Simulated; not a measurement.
# F10As2Te4Sb2Ag2, PBE: a self-consistent calculation at fixed positions

Program: an electronic-structure code (development build), plane waves with its own PAW datasets. The cell is a stack of two films. It was generated, and needn't be a real material.

## Input

Lengths are in Å, energies in eV and positions fractional. Keys for the starting density, mixing and convergence are left out.

```yaml
crystal:
  lattice:
    - [5.858848, -0.012653, -0.009406]
    - [2.945365, -7.37654, -0.002655]
    - [-0.015585, -0.002694, 9.694332]
  atoms:
    - { symbol: F, position: [0.475592, 0.128287, 0.137235] }
    - { symbol: F, position: [0.752723, 0.567003, 0.071097] }
    - { symbol: F, position: [0.636149, 0.801731, 0.362912] }
    - { symbol: F, position: [0.915866, 0.239672, 0.2879] }
    - { symbol: F, position: [0.330773, 0.902428, 0.182246] }
    - { symbol: F, position: [0.55443, 0.462376, 0.249683] }
    - { symbol: F, position: [0.489694, 0.090357, 0.391406] }
    - { symbol: F, position: [0.051138, 0.467113, 0.247105] }
    - { symbol: F, position: [0.833852, 0.906305, 0.178605] }
    - { symbol: F, position: [0.902953, 0.277823, 0.033945] }
    - { symbol: As, position: [0.554756, 0.967488, 0.250046] }
    - { symbol: As, position: [0.839863, 0.401473, 0.178792] }
    - { symbol: Te, position: [0.64438, 0.625537, 0.675956] }
    - { symbol: Te, position: [0.239876, 0.426364, 0.930467] }
    - { symbol: Te, position: [0.338645, 0.224217, 0.544836] }
    - { symbol: Te, position: [0.937662, 0.026022, 0.799472] }
    - { symbol: Sb, position: [0.838651, 0.228493, 0.544283] }
    - { symbol: Sb, position: [0.438016, 0.026542, 0.801847] }
    - { symbol: Ag, position: [0.145424, 0.625824, 0.67587] }
    - { symbol: Ag, position: [0.742212, 0.42348, 0.933478] }
kpoints:
  mp_grid: { grid: [4, 3, 2], shift: [0.0, 0.5, 0.5] }
magnetization:
  spin_polarized: false
scf:
  occupations: { method: fermi_dirac }
  lower_state_search: "off"
hamiltonian:
  pseudopotentials: { kind: paw }
  xc: pbe
basis:
  ecutwfc: 420
```

## Result

- Free energy: -73842.5657 eV per cell, -3692.1283 eV per atom (its zero depends on the PAW datasets)
- Energy extrapolated to zero smearing: -73842.4599 eV per cell
- Valence electrons: 232
- k-points at the start of the run: 12
- Spin: not polarised

Electrons near each atom are the smooth valence density's integral over a sphere (radii in Å: F 0.96, As 1.40, Te 1.40, Sb 1.40, Ag 1.40). The spheres may overlap, only waves up to 11 Å⁻¹ are summed, and the values aren't ionic charges.

| Atom | Electrons |
|---|---|
| F 1 | 6.88 |
| F 2 | 7.08 |
| F 3 | 6.84 |
| F 4 | 6.91 |
| F 5 | 6.76 |
| F 6 | 6.76 |
| F 7 | 7.00 |
| F 8 | 6.81 |
| F 9 | 6.79 |
| F 10 | 7.40 |
| As 11 | 18.48 |
| As 12 | 18.87 |
| Te 13 | 14.03 |
| Te 14 | 14.09 |
| Te 15 | 14.42 |
| Te 16 | 14.10 |
| Sb 17 | 13.00 |
| Sb 18 | 12.95 |
| Ag 19 | 17.92 |
| Ag 20 | 20.40 |

Long-wave Fourier components of the smooth valence density, as its integral over the cell times exp(-iG·r), in electrons:

| h k l | d, Å | Re | Im |
|---|---|---|---|
| 0 0 1 | 9.694 | 14.4 | 0.64 |
| 0 1 0 | 7.370 | -13.8 | -36.8 |
| 0 1 1 | 5.869 | -30.1 | -16.8 |
| 0 1 -1 | 5.865 | -9.88 | 5.30 |
| 1 1 0 | 5.453 | -22.4 | -22.3 |
| 1 0 0 | 5.436 | -8.67 | 31.9 |
| 0 0 2 | 4.847 | -34.7 | -18.0 |
| 1 1 -1 | 4.758 | 23.9 | -38.4 |
| 1 0 -1 | 4.748 | -13.7 | 1.05 |
| 1 1 1 | 4.747 | -10.5 | 4.88 |
| 1 0 1 | 4.735 | 33.5 | 27.6 |
| 0 1 2 | 4.051 | -13.9 | -18.5 |
| 0 1 -2 | 4.049 | -34.0 | -50.2 |
| 1 2 0 | 3.773 | -31.8 | 12.3 |

This state isn't known to be the ground state.
